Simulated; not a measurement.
# O8Be2Te2, a composed functional: a self-consistent calculation at fixed positions

Program: an electronic-structure code (development build), plane waves with its own PAW datasets. The cell is a known structure type with other elements put in, then strained and with its atoms displaced. It was generated, and needn't be a real material.

## Input

Lengths are in Å, energies in eV and positions fractional. Keys for the starting density, mixing and convergence are left out.

```yaml
crystal:
  lattice:
    - [5.342806, 3.175241, 0.044453]
    - [5.17161, -2.894327, -0.146909]
    - [0.230656, -0.150011, -5.101961]
  atoms:
    - { symbol: O, position: [0.125529, 0.127479, 0.197104] }
    - { symbol: O, position: [0.868676, 0.8765, 0.781109] }
    - { symbol: Be, position: [0.239233, 0.265187, 0.480118] }
    - { symbol: Be, position: [0.762503, 0.739809, 0.495331] }
    - { symbol: O, position: [0.377222, 0.931619, 0.69998] }
    - { symbol: O, position: [0.07518, 0.629142, 0.288735] }
    - { symbol: O, position: [0.632803, 0.074372, 0.292569] }
    - { symbol: O, position: [0.919536, 0.381327, 0.697211] }
    - { symbol: O, position: [0.404081, 0.418744, 0.768553] }
    - { symbol: O, position: [0.600394, 0.58523, 0.253463] }
    - { symbol: Te, position: [0.77643, 0.219087, 0.005385] }
    - { symbol: Te, position: [0.231453, 0.774727, 0.000151] }
kpoints:
  mp_grid: { grid: [4, 4, 4], shift: [0.0, 0.5, 0.0] }
magnetization:
  spin_polarized: false
scf:
  occupations: { method: fermi_dirac }
  lower_state_search: "off"
hamiltonian:
  pseudopotentials: { kind: paw }
  xc: { exchange: r2scan, correlation: pbesol }
basis:
  ecutwfc: 500
```

## Result

- Free energy: -18740.0110 eV per cell, -1561.6676 eV per atom (its zero depends on the PAW datasets)
- Energy extrapolated to zero smearing: -18739.9543 eV per cell
- Valence electrons: 84
- k-points at the start of the run: 32
- Spin: not polarised

Electrons near each atom are the smooth valence density's integral over a sphere (radii in Å: O 0.95, Be 1.31, Te 1.40). The spheres may overlap, only waves up to 11 Å⁻¹ are summed, and the values aren't ionic charges.

| Atom | Electrons |
|---|---|
| O 1 | 5.56 |
| O 2 | 5.50 |
| Be 3 | 1.38 |
| Be 4 | 1.53 |
| O 5 | 5.53 |
| O 6 | 5.59 |
| O 7 | 5.59 |
| O 8 | 5.53 |
| O 9 | 5.47 |
| O 10 | 5.45 |
| Te 11 | 13.86 |
| Te 12 | 13.83 |

Long-wave Fourier components of the smooth valence density, as its integral over the cell times exp(-iG·r), in electrons:

| h k l | d, Å | Re | Im |
|---|---|---|---|
| 1 0 0 | 5.380 | 4.47 | 0.61 |
| 1 1 0 | 5.243 | 20.7 | 0.02 |
| 0 1 0 | 5.116 | 4.48 | 0.21 |
| 0 0 1 | 5.092 | 20.0 | -0.62 |
| 0 1 1 | 3.765 | 5.07 | -0.58 |
| 1 1 1 | 3.762 | 23.9 | -0.26 |
| 1 0 -1 | 3.747 | 2.23 | -0.60 |
| 1 0 1 | 3.651 | 5.29 | -1.53 |
| 1 1 -1 | 3.552 | 23.2 | 1.05 |
| 0 1 -1 | 3.471 | 4.02 | -0.56 |
| 2 1 0 | 3.106 | -5.70 | 0.05 |
| 1 -1 0 | 3.027 | -15.8 | 0.72 |
| 1 2 0 | 2.954 | -4.73 | 0.16 |
| 2 0 0 | 2.690 | -9.59 | 0.81 |

This state isn't known to be the ground state.
